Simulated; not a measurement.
# O3PbTi, r2SCAN: a self-consistent calculation at fixed positions

Program: an electronic-structure code (development build), plane waves with its own PAW datasets. The cell is strained, with displaced atoms. It was generated, and needn't be a real material.

## Input

Lengths are in Å, energies in eV and positions fractional. Keys for the starting density, mixing and convergence are left out.

```yaml
crystal:
  lattice:
    - [3.84166329, -0.01255893, 0.01643316]
    - [-0.01255893, 3.75880266, 0.00410342]
    - [0.01740511, 0.00434612, 3.98208857]
  atoms:
    - { symbol: O, position: [0.49073616, 0.99571648, 0.6256839] }
    - { symbol: O, position: [0.0063496, 0.51087795, 0.59199791] }
    - { symbol: O, position: [0.50905243, 0.49132975, 0.13706041] }
    - { symbol: Pb, position: [0.04156073, 0.00841267, 0.9756291] }
    - { symbol: Ti, position: [0.49858198, 0.49184236, 0.55739685] }
kpoints:
  mp_grid: { grid: [5, 5, 5], shift: [0.0, 0.5, 0.5] }
magnetization:
  spin_polarized: true
scf:
  occupations: { method: gaussian, width: 0.1335 }
hamiltonian:
  pseudopotentials: { kind: paw }
  xc: r2scan
basis:
  ecutwfc: 500
```

## Result

- Free energy: -16135.0284 eV per cell, -3227.0057 eV per atom (its zero depends on the PAW datasets)
- Energy extrapolated to zero smearing: -16135.0284 eV per cell
- Valence electrons: 44
- k-points at the start of the run: 63
- Spin: collinear, with every site's spin moment under 0.01 μB

Electrons near each atom are the smooth valence density's integral over a sphere (radii in Å: O 0.95, Pb 1.40, Ti 1.40). The spheres may overlap, only waves up to 11 Å⁻¹ are summed, and the values aren't ionic charges.

| Atom | Electrons |
|---|---|
| O 1 | 5.86 |
| O 2 | 5.82 |
| O 3 | 5.83 |
| Pb 4 | 12.00 |
| Ti 5 | 12.81 |

Long-wave Fourier components of the smooth valence density, as the integral over the cell of the density times exp(-iG·r), in electrons:

| h k l | d, Å | Re | Im |
|---|---|---|---|
| 0 0 1 | 3.982 | -3.35 | 6.93 |
| 1 0 0 | 3.841 | -4.62 | -2.63 |
| 0 1 0 | 3.759 | -4.31 | -0.70 |
| 1 0 1 | 2.777 | 10.3 | -0.04 |
| 1 0 -1 | 2.753 | 8.73 | -2.30 |
| 0 1 1 | 2.736 | 10.5 | 2.06 |
| 0 1 -1 | 2.730 | 11.0 | -3.07 |
| 1 -1 0 | 2.696 | 8.84 | -2.34 |
| 1 1 0 | 2.678 | 8.65 | -1.52 |
| 1 -1 1 | 2.237 | 7.72 | -5.39 |
| 1 1 1 | 2.230 | 7.58 | -6.46 |
| 1 -1 -1 | 2.228 | 7.51 | 3.53 |
| 1 1 -1 | 2.214 | 7.26 | 2.47 |
| 0 0 2 | 1.991 | 8.30 | -10.8 |

This state isn't known to be the ground state.
